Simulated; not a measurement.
# Ba2CaRhH6, PBE: a self-consistent calculation at fixed positions

Program: an electronic-structure code (development build), plane waves with its own PAW datasets. The cell is a known structure type with other elements put in, at an estimated volume. It was generated, and needn't be a real material.

## Input

Lengths are in Å, energies in eV and positions fractional. Keys for the starting density, mixing and convergence are left out.

```yaml
crystal:
  lattice:
    - [0.0, 4.066168, 4.066168]
    - [4.066168, 0.0, 4.066168]
    - [4.066168, 4.066168, 0.0]
  atoms:
    - { symbol: Ba, position: [0.25, 0.25, 0.25] }
    - { symbol: Ba, position: [0.75, 0.75, 0.75] }
    - { symbol: Ca, position: [0.5, 0.5, 0.5] }
    - { symbol: Rh, position: [0.0, 0.0, 0.0] }
    - { symbol: H, position: [0.767, 0.233, 0.233] }
    - { symbol: H, position: [0.233, 0.767, 0.233] }
    - { symbol: H, position: [0.233, 0.767, 0.767] }
    - { symbol: H, position: [0.767, 0.233, 0.767] }
    - { symbol: H, position: [0.233, 0.233, 0.767] }
    - { symbol: H, position: [0.767, 0.767, 0.233] }
kpoints:
  mp_grid: { grid: [4, 4, 4], shift: [0.0, 0.0, 0.0] }
magnetization:
  spin_polarized: false
scf:
  occupations: { method: fermi_dirac }
  lower_state_search: "off"
hamiltonian:
  pseudopotentials: { kind: paw }
  xc: pbe
basis:
  ecutwfc: 420
```

## Result

- Free energy: -20217.2284 eV per cell, -2021.7228 eV per atom (its zero depends on the PAW datasets)
- Energy extrapolated to zero smearing: -20217.1418 eV per cell
- Valence electrons: 53
- k-points at the start of the run: 8
- Spin: not polarised

Electrons near each atom are the smooth valence density's integral over a sphere (radii in Å: Ba 1.40, Ca 1.40, Rh 1.40, H 0.66). The spheres may overlap, only waves up to 11 Å⁻¹ are summed, and the values aren't ionic charges.

| Atom | Electrons |
|---|---|
| Ba 1 | 7.42 |
| Ba 2 | 7.42 |
| Ca 3 | 8.69 |
| Rh 4 | 16.29 |
| H 5 | 0.65 |
| H 6 | 0.65 |
| H 7 | 0.65 |
| H 8 | 0.65 |
| H 9 | 0.65 |
| H 10 | 0.65 |

Long-wave Fourier components of the smooth valence density, as its integral over the cell times exp(-iG·r), in electrons:

| h k l | d, Å | Re | Im |
|---|---|---|---|
| 0 0 1 | 4.695 | 7.05 | 0.00 |
| 0 1 0 | 4.695 | 7.05 | 0.00 |
| 1 0 0 | 4.695 | 7.05 | 0.00 |
| 1 1 1 | 4.695 | 7.05 | 0.00 |
| 0 1 1 | 4.066 | 11.2 | 0.00 |
| 1 0 1 | 4.066 | 11.2 | 0.00 |
| 1 1 0 | 4.066 | 11.2 | 0.00 |
| 0 1 -1 | 2.875 | 20.7 | 0.00 |
| 1 0 -1 | 2.875 | 20.7 | 0.00 |
| 1 1 2 | 2.875 | 20.7 | 0.00 |
| 1 2 1 | 2.875 | 20.7 | 0.00 |
| 1 -1 0 | 2.875 | 20.7 | 0.00 |
| 2 1 1 | 2.875 | 20.7 | 0.00 |
| 0 1 2 | 2.452 | 3.92 | 0.00 |

This state isn't known to be the ground state.
